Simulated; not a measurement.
# SbF4, a composed functional: a self-consistent calculation at fixed positions

Program: an electronic-structure code (development build), plane waves with its own PAW datasets. The system is an isolated atom, molecule or cluster in a periodic box.

## Input

Lengths are in Å, energies in eV and positions fractional. Keys for the starting density, mixing and convergence are left out.

```yaml
crystal:
  lattice:
    - [11.099547, 0.0, 0.0]
    - [0.0, 11.099547, 0.0]
    - [0.0, 0.0, 11.099547]
  atoms:
    - { symbol: Sb, position: [0.5, 0.5, 0.5] }
    - { symbol: F, position: [0.604740967, 0.604740967, 0.604740967] }
    - { symbol: F, position: [0.604740967, 0.395259033, 0.395259033] }
    - { symbol: F, position: [0.395259033, 0.604740967, 0.395259033] }
    - { symbol: F, position: [0.395259033, 0.395259033, 0.604740967] }
kpoints:
  mp_grid: { grid: [1, 1, 1], shift: [0.0, 0.0, 0.0] }
magnetization:
  spin_polarized: false
scf:
  occupations: { method: gaussian, width: 0.1438 }
  lower_state_search: "off"
hamiltonian:
  pseudopotentials: { kind: paw }
  xc: { exchange: rpbe, correlation: lda }
basis:
  ecutwfc: 420
```

## Result

- Free energy: -9829.5622 eV per cell, -1965.9124 eV per atom (its zero depends on the PAW datasets)
- Energy extrapolated to zero smearing: -9829.5217 eV per cell
- Valence electrons: 43
- k-points at the start of the run: 1
- Spin: not polarised

Electrons near each atom are the smooth valence density's integral over a sphere (radii in Å: Sb 1.40, F 0.96). The spheres may overlap, only waves up to 11 Å⁻¹ are summed, and the values aren't ionic charges.

| Atom | Electrons |
|---|---|
| Sb 1 | 13.08 |
| F 2 | 6.63 |
| F 3 | 6.63 |
| F 4 | 6.63 |
| F 5 | 6.63 |

Long-wave Fourier components of the smooth valence density, as its integral over the cell times exp(-iG·r), in electrons:

| h k l | d, Å | Re | Im |
|---|---|---|---|
| 0 0 1 | 11.100 | -35.8 | 0.00 |
| 0 1 0 | 11.100 | -35.8 | 0.00 |
| 1 0 0 | 11.100 | -35.8 | 0.00 |
| 0 1 1 | 7.849 | 30.2 | 0.00 |
| 0 1 -1 | 7.849 | 30.2 | 0.00 |
| 1 0 1 | 7.849 | 30.2 | 0.00 |
| 1 0 -1 | 7.849 | 30.2 | 0.00 |
| 1 1 0 | 7.849 | 30.2 | 0.00 |
| 1 -1 0 | 7.849 | 30.2 | 0.00 |
| 1 1 1 | 6.408 | -25.7 | -6.25 |
| 1 1 -1 | 6.408 | -25.7 | 6.25 |
| 1 -1 1 | 6.408 | -25.7 | 6.25 |
| 1 -1 -1 | 6.408 | -25.7 | -6.25 |
| 0 0 2 | 5.550 | 18.5 | 0.00 |

This state isn't known to be the ground state.
